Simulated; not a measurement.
# H2BaGa2Na4C4, r2SCAN: a self-consistent calculation at fixed positions

Program: an electronic-structure code (development build), plane waves with its own PAW datasets. The cell is a stack of two films. It was generated, and needn't be a real material.

## Input

Lengths are in Å, energies in eV and positions fractional. Keys for the starting density, mixing and convergence are left out.

```yaml
crystal:
  lattice:
    - [4.565994, 0.003761, 0.134349]
    - [-0.152137, -4.800819, -0.006121]
    - [0.331688, 0.004181, 11.651148]
  atoms:
    - { symbol: H, position: [0.61344, 0.143036, 0.291193] }
    - { symbol: H, position: [0.619767, 0.899009, 0.05941] }
    - { symbol: Ba, position: [0.121572, 0.011966, 0.172861] }
    - { symbol: Ga, position: [0.614223, 0.48227, 0.2957] }
    - { symbol: Ga, position: [0.616915, 0.545609, 0.059222] }
    - { symbol: Na, position: [0.606771, 0.14016, 0.60806] }
    - { symbol: Na, position: [0.243994, 0.516251, 0.895207] }
    - { symbol: Na, position: [0.120204, 0.650596, 0.610678] }
    - { symbol: Na, position: [0.742356, 0.019742, 0.898737] }
    - { symbol: C, position: [0.977017, 0.275962, 0.434793] }
    - { symbol: C, position: [0.60931, 0.654562, 0.721355] }
    - { symbol: C, position: [0.134454, 0.136302, 0.500131] }
    - { symbol: C, position: [0.758119, 0.525033, 0.786873] }
kpoints:
  mp_grid: { grid: [4, 4, 2], shift: [0.5, 0.0, 0.5] }
magnetization:
  spin_polarized: false
scf:
  occupations: { method: fermi_dirac }
  lower_state_search: "off"
hamiltonian:
  pseudopotentials: { kind: paw }
  xc: r2scan
basis:
  ecutwfc: 500
```

## Result

- Free energy: -20535.1198 eV per cell, -1579.6246 eV per atom (its zero depends on the PAW datasets)
- Energy extrapolated to zero smearing: -20535.0791 eV per cell
- Valence electrons: 90
- k-points at the start of the run: 16
- Spin: not polarised

Electrons near each atom are the smooth valence density's integral over a sphere (radii in Å: H 0.66, Ba 1.40, Ga 1.40, Na 1.40, C 1.06). The spheres may overlap, only waves up to 11 Å⁻¹ are summed, and the values aren't ionic charges.

| Atom | Electrons |
|---|---|
| H 1 | 0.69 |
| H 2 | 0.69 |
| Ba 3 | 7.34 |
| Ga 4 | 11.85 |
| Ga 5 | 12.03 |
| Na 6 | 8.28 |
| Na 7 | 8.39 |
| Na 8 | 8.28 |
| Na 9 | 8.30 |
| C 10 | 4.05 |
| C 11 | 4.25 |
| C 12 | 4.09 |
| C 13 | 4.25 |

Long-wave Fourier components of the smooth valence density, as its integral over the cell times exp(-iG·r), in electrons:

| h k l | d, Å | Re | Im |
|---|---|---|---|
| 0 0 1 | 11.636 | 6.20 | 1.51 |
| 0 0 2 | 5.818 | 1.84 | -5.20 |
| 0 1 0 | 4.801 | -17.4 | -1.05 |
| 1 0 0 | 4.558 | -10.9 | 14.4 |
| 0 1 -1 | 4.439 | -0.59 | 4.85 |
| 0 1 1 | 4.437 | -11.5 | 11.6 |
| 1 0 1 | 4.330 | -5.60 | 10.3 |
| 1 0 -1 | 4.163 | -10.2 | 1.86 |
| 0 0 3 | 3.879 | 5.57 | 16.5 |
| 0 1 -2 | 3.704 | -1.29 | 1.59 |
| 0 1 2 | 3.702 | 10.8 | -7.35 |
| 1 0 2 | 3.693 | 1.59 | -3.24 |
| 1 0 -2 | 3.491 | 7.30 | -6.13 |
| 1 -1 0 | 3.360 | 6.01 | -1.57 |

This state isn't known to be the ground state.
